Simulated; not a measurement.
# PCdRh, a composed functional: a self-consistent calculation at fixed positions

Program: an electronic-structure code (development build), plane waves with its own PAW datasets. The cell is a known structure type with other elements put in, then strained and with its atoms displaced. It was generated, and needn't be a real material.

## Input

Lengths are in Å, energies in eV and positions fractional. Keys for the starting density, mixing and convergence are left out.

```yaml
crystal:
  lattice:
    - [-0.007209, 2.844775, 2.803994]
    - [2.89533, -0.000194, 2.796979]
    - [2.914663, 2.857093, -0.019527]
  atoms:
    - { symbol: P, position: [0.982949, 0.96406, 0.998473] }
    - { symbol: Cd, position: [0.471721, 0.522527, 0.533461] }
    - { symbol: Rh, position: [0.274655, 0.243259, 0.222912] }
kpoints:
  mp_grid: { grid: [6, 6, 5], shift: [0.0, 0.5, 0.5] }
magnetization:
  spin_polarized: false
scf:
  occupations: { method: fermi_dirac }
  lower_state_search: "off"
hamiltonian:
  pseudopotentials: { kind: paw }
  xc:
    exchange: { pbe: { weight: 1.0, kappa: 0.752, mu: 0.1921 } }
    correlation: pbesol
basis:
  ecutwfc: 420
```

## Result

- Free energy: -15382.6701 eV per cell, -5127.5567 eV per atom (its zero depends on the PAW datasets)
- Energy extrapolated to zero smearing: -15382.6385 eV per cell
- Valence electrons: 42
- k-points at the start of the run: 90
- Spin: not polarised

Electrons near each atom are the smooth valence density's integral over a sphere (radii in Å: P 1.39, Cd 1.40, Rh 1.40). The spheres may overlap, only waves up to 11 Å⁻¹ are summed, and the values aren't ionic charges.

| Atom | Electrons |
|---|---|
| P 1 | 4.79 |
| Cd 2 | 19.36 |
| Rh 3 | 16.91 |

Long-wave Fourier components of the smooth valence density, as its integral over the cell times exp(-iG·r), in electrons:

| h k l | d, Å | Re | Im |
|---|---|---|---|
| 0 0 1 | 3.317 | -9.88 | -8.43 |
| 1 0 0 | 3.298 | -13.8 | -13.7 |
| 0 1 0 | 3.288 | -11.6 | -9.06 |
| 1 1 1 | 3.287 | -12.7 | 14.7 |
| 0 1 1 | 2.909 | 3.69 | -6.39 |
| 1 0 1 | 2.851 | 4.22 | -0.40 |
| 1 1 0 | 2.810 | 4.15 | 2.12 |
| 1 1 2 | 2.040 | 15.8 | -1.86 |
| 1 -1 0 | 2.032 | 15.9 | 1.57 |
| 1 0 -1 | 2.030 | 15.5 | 1.41 |
| 1 2 1 | 2.012 | 15.8 | -2.04 |
| 0 1 -1 | 2.006 | 16.1 | -0.15 |
| 2 1 1 | 1.997 | 16.1 | -0.48 |
| 0 1 2 | 1.752 | -8.48 | 8.96 |

This state isn't known to be the ground state.
